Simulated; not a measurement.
# Pb2V2O6, PBE +U: a self-consistent calculation at fixed positions

Program: an electronic-structure code (development build), plane waves with its own PAW datasets. The cell matches entry 4004041 of the Crystallography Open Database, at 0.972 times its volume per atom.

## Input

Lengths are in Å, energies in eV and positions fractional. Keys for the starting density, mixing and convergence are left out.

```yaml
crystal:
  lattice:
    - [3.76760588, 0.0, 4.60626271]
    - [0.0, 3.76760588, 0.0]
    - [3.76760588, 0.0, -4.60626271]
  atoms:
    - { symbol: Pb, position: [0.0, 0.0, 0.0], spin: 0.0 }
    - { symbol: Pb, position: [0.5, 0.0, 0.5], spin: 0.0 }
    - { symbol: V, position: [0.03385, 0.5, 0.46615], spin: 2.0 }
    - { symbol: V, position: [0.53385, 0.5, 0.96615], spin: -2.0 }
    - { symbol: O, position: [0.35435, 0.5, 0.14565], spin: 0.0 }
    - { symbol: O, position: [0.85435, 0.5, 0.64565], spin: 0.0 }
    - { symbol: O, position: [0.09595, 0.0, 0.40405], spin: 0.0 }
    - { symbol: O, position: [0.59595, 0.0, 0.90405], spin: 0.0 }
    - { symbol: O, position: [0.34595, 0.5, 0.65405], spin: 0.0 }
    - { symbol: O, position: [0.84595, 0.5, 0.15405], spin: 0.0 }
kpoints:
  mp_grid: { grid: [3, 5, 3], shift: [0.0, 0.5, 0.0] }
magnetization:
  spin_polarized: true
scf:
  occupations: { method: fermi_dirac, width: 0.0207 }
hamiltonian:
  pseudopotentials: { kind: paw }
  xc: pbe
  hubbard:
    projectors: all-electron-ortho-atomic
    sites: [{ species: V, l: d, u_eff: 4.17 }]
basis:
  ecutwfc: 420
```

## Result

- Free energy: -33038.9294 eV per cell, -3303.8929 eV per atom (its zero depends on the PAW datasets)
- Energy extrapolated to zero smearing: -33038.9294 eV per cell
- Valence electrons: 90
- k-points at the start of the run: 12
- Spin: collinear
- Total spin moment of the cell: about 0.0 μB

Electrons near each atom are the smooth valence density's integral over a sphere (radii in Å: Pb 1.40, V 1.40, O 0.95). The spheres may overlap, only waves up to 11 Å⁻¹ are summed, and the values aren't ionic charges. The spin moments are the program's own, from other spheres that don't overlap.

| Atom | Electrons | Spin moment, μB |
|---|---|---|
| Pb 1 | 11.98 | 0.00 |
| Pb 2 | 11.98 | 0.00 |
| V 3 | 13.51 | 0.72 |
| V 4 | 13.51 | -0.72 |
| O 5 | 5.73 | 0.08 |
| O 6 | 5.73 | -0.08 |
| O 7 | 5.74 | -0.01 |
| O 8 | 5.74 | 0.01 |
| O 9 | 5.74 | 0.00 |
| O 10 | 5.74 | 0.00 |

Long-wave Fourier components of the smooth valence density, as its integral over the cell times exp(-iG·r), in electrons:

| h k l | d, Å | Re | Im |
|---|---|---|---|
| 1 0 -1 | 4.606 | -3.16 | 18.1 |
| 0 1 0 | 3.768 | -10.5 | 0.00 |
| 1 0 1 | 3.768 | -10.5 | 0.00 |
| 0 0 2 | 2.916 | 27.0 | -1.86 |
| 1 1 -1 | 2.916 | 27.0 | 1.86 |
| 1 -1 -1 | 2.916 | 27.0 | 1.86 |
| 2 0 0 | 2.916 | 27.0 | 1.86 |
| 1 1 1 | 2.664 | 19.7 | 0.00 |
| 1 -1 1 | 2.664 | 19.7 | 0.00 |
| 0 1 2 | 2.306 | 5.78 | 15.3 |
| 0 1 -2 | 2.306 | 5.78 | -15.3 |
| 2 1 0 | 2.306 | 5.78 | -15.3 |
| 2 -1 0 | 2.306 | 5.78 | -15.3 |
| 2 0 -2 | 2.303 | 2.45 | -23.4 |

This state isn't known to be the ground state.
